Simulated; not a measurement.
# ClLuO4Bi2, r2SCAN: a self-consistent calculation at fixed positions

Program: an electronic-structure code (development build), plane waves with its own PAW datasets. The cell is strained, with displaced atoms. It was generated, and needn't be a real material.

## Input

Lengths are in Å, energies in eV and positions fractional. Keys for the starting density, mixing and convergence are left out.

```yaml
crystal:
  lattice:
    - [3.974463, -0.185421, 0.009616]
    - [-0.185421, 3.877607, -0.099106]
    - [0.022275, -0.229568, 8.991072]
  atoms:
    - { symbol: Cl, position: [0.993667, 0.991392, 0.500819] }
    - { symbol: Lu, position: [0.985566, 0.005299, 0.999729] }
    - { symbol: O, position: [0.487525, 0.988518, 0.850444] }
    - { symbol: O, position: [0.988541, 0.503437, 0.852156] }
    - { symbol: O, position: [0.502314, 0.004967, 0.153031] }
    - { symbol: O, position: [0.030467, 0.500208, 0.154428] }
    - { symbol: Bi, position: [0.506198, 0.478499, 0.734081] }
    - { symbol: Bi, position: [0.533747, 0.482977, 0.279289] }
kpoints:
  mp_grid: { grid: [5, 5, 2], shift: [0.5, 0.5, 0.0] }
magnetization:
  spin_polarized: false
scf:
  occupations: { method: fermi_dirac }
  lower_state_search: "off"
hamiltonian:
  pseudopotentials: { kind: paw }
  xc: r2scan
basis:
  ecutwfc: 500
```

## Result

- Free energy: -42930.2623 eV per cell, -5366.2828 eV per atom (its zero depends on the PAW datasets)
- Energy extrapolated to zero smearing: -42930.2623 eV per cell
- Valence electrons: 86
- k-points at the start of the run: 26
- Spin: not polarised

Electrons near each atom are the smooth valence density's integral over a sphere (radii in Å: Cl 1.28, Lu 1.40, O 0.95, Bi 1.40). The spheres may overlap, only waves up to 11 Å⁻¹ are summed, and the values aren't ionic charges.

| Atom | Electrons |
|---|---|
| Cl 1 | 6.20 |
| Lu 2 | 22.82 |
| O 3 | 5.74 |
| O 4 | 5.73 |
| O 5 | 5.72 |
| O 6 | 5.70 |
| Bi 7 | 12.71 |
| Bi 8 | 12.68 |

Long-wave Fourier components of the smooth valence density, as its integral over the cell times exp(-iG·r), in electrons:

| h k l | d, Å | Re | Im |
|---|---|---|---|
| 0 0 1 | 8.982 | 26.8 | 0.00 |
| 0 0 2 | 4.491 | -1.71 | 1.93 |
| 1 0 0 | 3.961 | 4.77 | 3.47 |
| 0 1 0 | 3.861 | 4.85 | -2.39 |
| 1 0 1 | 3.626 | 17.9 | 0.39 |
| 1 0 -1 | 3.623 | 16.2 | 0.86 |
| 0 1 -1 | 3.614 | 17.4 | -0.41 |
| 0 1 1 | 3.484 | 16.7 | -0.35 |
| 0 1 -2 | 3.004 | 36.1 | 2.63 |
| 0 0 3 | 2.994 | 2.78 | 0.13 |
| 1 0 2 | 2.973 | 34.0 | -0.83 |
| 1 0 -2 | 2.969 | 36.5 | 1.22 |
| 1 -1 0 | 2.905 | 16.9 | -1.30 |
| 0 1 2 | 2.857 | 33.6 | 0.01 |

This state isn't known to be the ground state.
